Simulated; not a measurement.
# V4N4, PBE: a self-consistent calculation at fixed positions

Program: an electronic-structure code (development build), plane waves with its own PAW datasets. The cell is strained, with displaced atoms. It was generated, and needn't be a real material.

## Input

Lengths are in Å, energies in eV and positions fractional. Keys for the starting density, mixing and convergence are left out.

```yaml
crystal:
  lattice:
    - [-2.222643, 1.913544, 4.13661]
    - [1.954029, -1.946659, 4.018861]
    - [2.144802, 1.986567, -0.075432]
  atoms:
    - { symbol: V, position: [0.237017, 0.213381, 0.928977] }
    - { symbol: V, position: [0.265146, 0.748318, 0.528147] }
    - { symbol: V, position: [0.743672, 0.278197, 0.517701] }
    - { symbol: V, position: [0.75426, 0.777021, 0.052588] }
    - { symbol: "N", position: [0.002999, 0.011671, 0.047008] }
    - { symbol: "N", position: [0.0131, 0.466561, 0.504661] }
    - { symbol: "N", position: [0.501513, 0.000106, 0.46002] }
    - { symbol: "N", position: [0.478933, 0.536309, 0.002524] }
kpoints:
  mp_grid: { grid: [4, 4, 6], shift: [0.5, 0.5, 0.0] }
magnetization:
  spin_polarized: false
scf:
  occupations: { method: fermi_dirac }
  lower_state_search: "off"
hamiltonian:
  pseudopotentials: { kind: paw }
  xc: pbe
basis:
  ecutwfc: 420
```

## Result

- Free energy: -13191.9704 eV per cell, -1648.9963 eV per atom (its zero depends on the PAW datasets)
- Energy extrapolated to zero smearing: -13191.8722 eV per cell
- Valence electrons: 72
- k-points at the start of the run: 48
- Spin: not polarised

Electrons near each atom are the smooth valence density's integral over a sphere (radii in Å: V 1.40, N 1.02). The spheres may overlap, only waves up to 11 Å⁻¹ are summed, and the values aren't ionic charges.

| Atom | Electrons |
|---|---|
| V 1 | 13.83 |
| V 2 | 13.65 |
| V 3 | 13.26 |
| V 4 | 13.27 |
| N 5 | 5.21 |
| N 6 | 5.20 |
| N 7 | 5.19 |
| N 8 | 5.18 |

Long-wave Fourier components of the smooth valence density, as its integral over the cell times exp(-iG·r), in electrons:

| h k l | d, Å | Re | Im |
|---|---|---|---|
| 1 0 0 | 4.737 | -0.26 | -0.90 |
| 0 1 0 | 4.570 | 2.43 | 0.04 |
| 1 1 0 | 4.071 | 0.56 | -4.62 |
| 0 0 1 | 2.912 | -1.14 | 1.50 |
| 1 -1 0 | 2.833 | -0.01 | 1.40 |
| 1 0 -1 | 2.590 | -4.63 | -0.05 |
| 0 1 1 | 2.494 | 8.86 | -0.01 |
| 2 1 0 | 2.485 | -5.01 | -0.91 |
| 1 1 -1 | 2.426 | -17.0 | -0.40 |
| 0 1 -1 | 2.419 | -0.85 | 2.72 |
| 1 2 0 | 2.412 | -7.88 | 1.15 |
| 1 0 1 | 2.384 | 7.17 | 0.06 |
| 2 0 0 | 2.369 | -16.5 | 0.12 |
| 1 1 1 | 2.315 | -13.3 | 1.77 |

This state isn't known to be the ground state.
